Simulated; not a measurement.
# Lu2Ru4, a composed functional: a self-consistent calculation at fixed positions

Program: an electronic-structure code (development build), plane waves with its own PAW datasets. The cell is a known structure type with other elements put in, at an estimated volume. It was generated, and needn't be a real material.

## Input

Lengths are in Å, energies in eV and positions fractional. Keys for the starting density, mixing and convergence are left out.

```yaml
crystal:
  lattice:
    - [0.0, 3.704175, 3.704175]
    - [3.704175, 0.0, 3.704175]
    - [3.704175, 3.704175, 0.0]
  atoms:
    - { symbol: Lu, position: [0.0, 0.0, 0.0] }
    - { symbol: Lu, position: [0.25, 0.25, 0.25] }
    - { symbol: Ru, position: [0.625, 0.625, 0.625], spin: 2.0 }
    - { symbol: Ru, position: [0.125, 0.625, 0.625], spin: 2.0 }
    - { symbol: Ru, position: [0.625, 0.625, 0.125], spin: 2.0 }
    - { symbol: Ru, position: [0.625, 0.125, 0.625], spin: 2.0 }
kpoints:
  mp_grid: { grid: [4, 4, 4], shift: [0, 0, 0] }
magnetization:
  spin_polarized: true
scf:
  occupations: { method: fermi_dirac, width: 0.0261 }
hamiltonian:
  pseudopotentials: { kind: paw }
  xc:
    exchange: hjs_pbesol
    correlation: pbesol
    exx: { coeff: 0.282, omega: 0.297 }
basis:
  ecutwfc: 420
```

## Result

- Free energy: -52645.2411 eV per cell, -8774.2068 eV per atom (its zero depends on the PAW datasets)
- Energy extrapolated to zero smearing: -52645.2337 eV per cell
- Valence electrons: 114
- k-points at the start of the run: 8
- Spin: collinear
- Total spin moment of the cell: about 2.8 μB

Electrons near each atom are the smooth valence density's integral over a sphere (radii in Å: Lu 1.40, Ru 1.40). The spheres may overlap, only waves up to 11 Å⁻¹ are summed, and the values aren't ionic charges. The spin moments are the program's own, from other spheres that don't overlap.

| Atom | Electrons | Spin moment, μB |
|---|---|---|
| Lu 1 | 22.99 | -0.14 |
| Lu 2 | 22.99 | -0.14 |
| Ru 3 | 15.38 | 0.83 |
| Ru 4 | 15.38 | 0.83 |
| Ru 5 | 15.38 | 0.83 |
| Ru 6 | 15.38 | 0.83 |

Long-wave Fourier components of the smooth valence density, as the integral over the cell of the density times exp(-iG·r), in electrons:

| h k l | d, Å | Re | Im |
|---|---|---|---|
| 0 0 1 | 4.277 | 2.86 | -2.86 |
| 0 1 0 | 4.277 | 2.86 | -2.86 |
| 1 0 0 | 4.277 | 2.86 | -2.86 |
| 1 1 1 | 4.277 | 2.86 | 2.86 |
| 0 1 -1 | 2.619 | 31.4 | 0.00 |
| 1 0 -1 | 2.619 | 31.4 | 0.00 |
| 1 1 2 | 2.619 | 31.4 | 0.00 |
| 1 2 1 | 2.619 | 31.4 | 0.00 |
| 1 -1 0 | 2.619 | 31.4 | 0.00 |
| 2 1 1 | 2.619 | 31.4 | 0.00 |
| 0 1 2 | 2.234 | 23.6 | 23.6 |
| 0 2 1 | 2.234 | 23.6 | 23.6 |
| 1 0 2 | 2.234 | 23.6 | 23.6 |
| 1 1 -1 | 2.234 | 23.6 | -23.6 |

This state isn't known to be the ground state.
